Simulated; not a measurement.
# Ru2As4, a composed functional: a self-consistent calculation at fixed positions

Program: an electronic-structure code (development build), plane waves with its own PAW datasets. The cell is a known structure type with other elements put in, at an estimated volume. It was generated, and needn't be a real material.

## Input

Lengths are in Å, energies in eV and positions fractional. Keys for the starting density, mixing and convergence are left out.

```yaml
crystal:
  lattice:
    - [5.34365342, 0.0, 0.0]
    - [0.0, 6.15257993, 0.0]
    - [0.0, 0.0, 2.99812331]
  atoms:
    - { symbol: Ru, position: [0.0, 0.0, 0.0] }
    - { symbol: Ru, position: [0.5, 0.5, 0.5] }
    - { symbol: As, position: [0.1617, 0.3727, 0.0] }
    - { symbol: As, position: [0.8383, 0.6273, 0.0] }
    - { symbol: As, position: [0.6617, 0.1273, 0.5] }
    - { symbol: As, position: [0.3383, 0.8727, 0.5] }
kpoints:
  mp_grid: { grid: [4, 3, 6], shift: [0.5, 0.0, 0.0] }
magnetization:
  spin_polarized: false
scf:
  occupations: { method: fermi_dirac }
  lower_state_search: "off"
hamiltonian:
  pseudopotentials: { kind: paw }
  xc:
    exchange: { pbe: { weight: 1.0, kappa: 1.001, mu: 0.1928 } }
    correlation: lda
basis:
  ecutwfc: 420
```

## Result

- Free energy: -31348.4596 eV per cell, -5224.7433 eV per atom (its zero depends on the PAW datasets)
- Energy extrapolated to zero smearing: -31348.4562 eV per cell
- Valence electrons: 92
- k-points at the start of the run: 16
- Spin: not polarised

Electrons near each atom are the smooth valence density's integral over a sphere (radii in Å: Ru 1.40, As 1.40). The spheres may overlap, only waves up to 11 Å⁻¹ are summed, and the values aren't ionic charges.

| Atom | Electrons |
|---|---|
| Ru 1 | 15.50 |
| Ru 2 | 15.50 |
| As 3 | 14.42 |
| As 4 | 14.42 |
| As 5 | 14.42 |
| As 6 | 14.42 |

Long-wave Fourier components of the smooth valence density, as its integral over the cell times exp(-iG·r), in electrons:

| h k l | d, Å | Re | Im |
|---|---|---|---|
| 1 1 0 | 4.034 | 6.73 | 0.00 |
| 1 -1 0 | 4.034 | 6.73 | 0.00 |
| 0 2 0 | 3.076 | 18.5 | 0.00 |
| 0 1 1 | 2.695 | -8.56 | 0.00 |
| 0 1 -1 | 2.695 | -8.56 | 0.00 |
| 2 0 0 | 2.672 | 0.69 | 0.00 |
| 1 2 0 | 2.666 | 31.3 | 0.00 |
| 1 -2 0 | 2.666 | -31.3 | 0.00 |
| 1 0 1 | 2.615 | 36.3 | 0.00 |
| 1 0 -1 | 2.615 | 36.3 | 0.00 |
| 2 1 0 | 2.451 | -22.3 | 0.00 |
| 2 -1 0 | 2.451 | 22.3 | 0.00 |
| 1 1 1 | 2.406 | -20.8 | 0.00 |
| 1 1 -1 | 2.406 | -20.8 | 0.00 |

This state isn't known to be the ground state.
